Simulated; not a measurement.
# SbMn2Na3O6, PBE +U: a self-consistent calculation at fixed positions

Program: an electronic-structure code (development build), plane waves with its own PAW datasets. The cell is a slab in vacuum. It was generated, and needn't be a real material.

## Input

Lengths are in Å, energies in eV and positions fractional. Keys for the starting density, mixing and convergence are left out.

```yaml
crystal:
  lattice:
    - [5.480629, 0.0, 0.0]
    - [-2.789725, -4.727266, 0.0]
    - [0.0, 0.0, 20.97697766]
  atoms:
    - { symbol: Sb, position: [0.240606, 0.252109, 0.53510354] }
    - { symbol: Mn, position: [0.552615, 0.884294, 0.53257076], spin: 4.5 }
    - { symbol: Mn, position: [0.87663, 0.52606, 0.53789145], spin: 4.5 }
    - { symbol: Na, position: [0.520452, 0.528076, 0.40520613] }
    - { symbol: Na, position: [0.216327, 0.880785, 0.40652304] }
    - { symbol: Na, position: [0.870032, 0.217735, 0.41657837] }
    - { symbol: O, position: [0.221175, 0.939537, 0.59479387] }
    - { symbol: O, position: [0.479573, 0.161969, 0.48065222] }
    - { symbol: O, position: [0.195471, 0.543712, 0.48191945] }
    - { symbol: O, position: [0.868329, 0.225399, 0.59364873] }
    - { symbol: O, position: [0.884141, 0.926024, 0.4993567] }
    - { symbol: O, position: [0.495065, 0.539033, 0.59250275] }
kpoints:
  mp_grid: { grid: [4, 4, 1], shift: [0.0, 0.5, 0.0] }
magnetization:
  spin_polarized: true
scf:
  occupations: { method: fermi_dirac }
hamiltonian:
  pseudopotentials: { kind: paw }
  xc: pbe
  hubbard:
    projectors: all-electron-ortho-atomic
    sites: [{ species: Mn, l: d, u_eff: 1.34 }]
efield:
  axis: 3
  dipole_correction: true
basis:
  ecutwfc: 420
```

## Result

- Free energy: -22140.9356 eV per cell, -1845.0780 eV per atom (its zero depends on the PAW datasets)
- Energy extrapolated to zero smearing: -22140.8616 eV per cell
- Valence electrons: 108
- k-points at the start of the run: 8
- Spin: collinear
- Total spin moment of the cell: about 8.5 μB

Electrons near each atom are the smooth valence density's integral over a sphere (radii in Å: Sb 1.40, Mn 1.40, Na 1.40, O 0.95). The spheres may overlap, only waves up to 11 Å⁻¹ are summed, and the values aren't ionic charges. The spin moments are the program's own, from other spheres that don't overlap.

| Atom | Electrons | Spin moment, μB |
|---|---|---|
| Sb 1 | 13.80 | 0.01 |
| Mn 2 | 14.60 | 3.32 |
| Mn 3 | 14.17 | 3.76 |
| Na 4 | 8.33 | 0.00 |
| Na 5 | 8.43 | 0.00 |
| Na 6 | 8.45 | 0.00 |
| O 7 | 5.48 | -0.14 |
| O 8 | 5.74 | 0.05 |
| O 9 | 5.72 | 0.05 |
| O 10 | 5.49 | -0.12 |
| O 11 | 5.76 | 0.03 |
| O 12 | 5.61 | 0.04 |

Long-wave Fourier components of the smooth valence density, as its integral over the cell times exp(-iG·r), in electrons:

| h k l | d, Å | Re | Im |
|---|---|---|---|
| 0 0 1 | 20.977 | -98.5 | 4.04 |
| 0 0 2 | 10.489 | 73.5 | -8.53 |
| 0 0 3 | 6.992 | -41.6 | 13.3 |
| 0 0 4 | 5.244 | 12.5 | -17.8 |
| 1 -1 0 | 4.763 | -2.17 | 2.94 |
| 0 1 0 | 4.727 | -0.40 | -4.85 |
| 1 0 0 | 4.720 | -3.21 | -3.29 |
| 1 -1 1 | 4.645 | 1.69 | -2.54 |
| 1 -1 -1 | 4.645 | 2.83 | -3.70 |
| 0 1 1 | 4.612 | 1.18 | 4.41 |
| 0 1 -1 | 4.612 | -0.72 | 4.52 |
| 1 0 1 | 4.605 | 1.81 | 3.26 |
| 1 0 -1 | 4.605 | 3.70 | 2.04 |
| 1 -1 2 | 4.337 | -1.60 | 2.36 |

This state isn't known to be the ground state.
